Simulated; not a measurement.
# MgK2H4, PBE: a self-consistent calculation at fixed positions

Program: an electronic-structure code (development build), plane waves with its own PAW datasets. The cell matches entry 1525678 of the Crystallography Open Database, at 0.983 times its volume per atom.

## Input

Lengths are in Å, energies in eV and positions fractional. Keys for the starting density, mixing and convergence are left out.

```yaml
crystal:
  lattice:
    - [0.0, 4.013014, 0.0]
    - [4.013014, 0.0, 0.0]
    - [2.006507, 2.006507, -6.757177]
  atoms:
    - { symbol: Mg, position: [0.0, 0.0, 0.0] }
    - { symbol: K, position: [0.3513, 0.3513, 0.2974] }
    - { symbol: K, position: [0.6487, 0.6487, 0.7026] }
    - { symbol: H, position: [0.1472, 0.1472, 0.7056] }
    - { symbol: H, position: [0.8528, 0.8528, 0.2944] }
    - { symbol: H, position: [0.5, 0.0, 0.0] }
    - { symbol: H, position: [0.0, 0.5, 0.0] }
kpoints:
  mp_grid: { grid: [5, 5, 3], shift: [0.5, 0.5, 0.5] }
magnetization:
  spin_polarized: false
scf:
  occupations: { method: fermi_dirac }
  lower_state_search: "off"
hamiltonian:
  pseudopotentials: { kind: paw }
  xc: pbe
basis:
  ecutwfc: 420
```

## Result

- Free energy: -5064.6333 eV per cell, -723.5190 eV per atom (its zero depends on the PAW datasets)
- Energy extrapolated to zero smearing: -5064.6333 eV per cell
- Valence electrons: 32
- k-points at the start of the run: 24
- Spin: not polarised

Electrons near each atom are the smooth valence density's integral over a sphere (radii in Å: Mg 1.40, K 1.40, H 0.66). The spheres may overlap, only waves up to 11 Å⁻¹ are summed, and the values aren't ionic charges.

| Atom | Electrons |
|---|---|
| Mg 1 | 9.03 |
| K 2 | 7.84 |
| K 3 | 7.84 |
| H 4 | 0.64 |
| H 5 | 0.64 |
| H 6 | 0.66 |
| H 7 | 0.66 |

Long-wave Fourier components of the smooth valence density, as its integral over the cell times exp(-iG·r), in electrons:

| h k l | d, Å | Re | Im |
|---|---|---|---|
| 0 0 1 | 6.757 | 6.05 | 0.00 |
| 0 1 0 | 3.847 | 1.70 | 0.00 |
| 0 1 1 | 3.847 | 1.70 | 0.00 |
| 1 0 0 | 3.847 | 1.70 | 0.00 |
| 1 0 1 | 3.847 | 1.70 | 0.00 |
| 0 0 2 | 3.379 | -1.65 | 0.00 |
| 0 1 2 | 2.997 | 15.0 | 0.00 |
| 0 1 -1 | 2.997 | 15.0 | 0.00 |
| 1 0 2 | 2.997 | 15.0 | 0.00 |
| 1 0 -1 | 2.997 | 15.0 | 0.00 |
| 1 1 1 | 2.838 | 16.5 | 0.00 |
| 1 -1 0 | 2.838 | 16.5 | 0.00 |
| 1 1 0 | 2.616 | 2.19 | 0.00 |
| 1 1 2 | 2.616 | 2.19 | 0.00 |

This state isn't known to be the ground state.
